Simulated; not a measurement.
# Nd2RuSiC, a composed functional: a self-consistent calculation at fixed positions

Program: an electronic-structure code (development build), plane waves with its own PAW datasets. The cell is a crystal's, with a point defect. It was generated, and needn't be a real material.

## Input

Lengths are in Å, energies in eV and positions fractional. Keys for the starting density, mixing and convergence are left out.

```yaml
crystal:
  lattice:
    - [-1.943176, 2.997558, 4.375669]
    - [3.887455, -0.001514, 0.001529]
    - [1.940857, 3.007577, -4.383563]
  atoms:
    - { symbol: Nd, position: [0.313254, 0.791024, 0.691849] }
    - { symbol: Nd, position: [0.677061, 0.169022, 0.302251] }
    - { symbol: Ru, position: [0.790508, 0.503204, 0.800753] }
    - { symbol: Si, position: [0.996602, 0.01, 0.994043] }
    - { symbol: C, position: [0.489814, 0.497253, 0.493309] }
kpoints:
  mp_grid: { grid: [4, 5, 4], shift: [0.5, 0.0, 0.0] }
magnetization:
  spin_polarized: false
scf:
  occupations: { method: cold, width: 0.0202 }
  lower_state_search: "off"
hamiltonian:
  pseudopotentials: { kind: paw }
  xc: { exchange: { b88: 0.63, rpw86: 0.37 }, correlation: vwn5 }
basis:
  ecutwfc: 420
```

## Result

- Free energy: -21743.8619 eV per cell, -4348.7724 eV per atom (its zero depends on the PAW datasets)
- Energy extrapolated to zero smearing: -21743.8616 eV per cell
- Valence electrons: 52
- k-points at the start of the run: 40
- Spin: not polarised

Electrons near each atom are the smooth valence density's integral over a sphere (radii in Å: Nd 1.40, Ru 1.40, Si 1.40, C 1.06). The spheres may overlap, only waves up to 11 Å⁻¹ are summed, and the values aren't ionic charges.

| Atom | Electrons |
|---|---|
| Nd 1 | 11.66 |
| Nd 2 | 11.66 |
| Ru 3 | 15.86 |
| Si 4 | 3.68 |
| C 5 | 3.95 |

Long-wave Fourier components of the smooth valence density, as its integral over the cell times exp(-iG·r), in electrons:

| h k l | d, Å | Re | Im |
|---|---|---|---|
| 0 0 1 | 4.959 | -3.58 | 12.4 |
| 1 0 0 | 4.947 | -5.95 | 12.3 |
| 1 0 -1 | 4.380 | 4.67 | 0.69 |
| 0 1 0 | 3.554 | -6.41 | 0.81 |
| 1 -1 -1 | 3.552 | -6.24 | -1.59 |
| 1 -1 0 | 3.264 | -12.8 | -8.54 |
| 0 1 1 | 3.262 | -13.8 | -11.9 |
| 1 0 1 | 3.003 | 8.67 | 6.29 |
| 1 0 -2 | 2.629 | 11.6 | -7.77 |
| 2 0 -1 | 2.623 | 10.4 | 8.40 |
| 0 1 -1 | 2.620 | 8.42 | 8.64 |
| 1 -1 -2 | 2.617 | 7.49 | 6.47 |
| 1 1 0 | 2.615 | 7.91 | -6.66 |
| 2 -1 -1 | 2.615 | 8.77 | -8.57 |

This state isn't known to be the ground state.
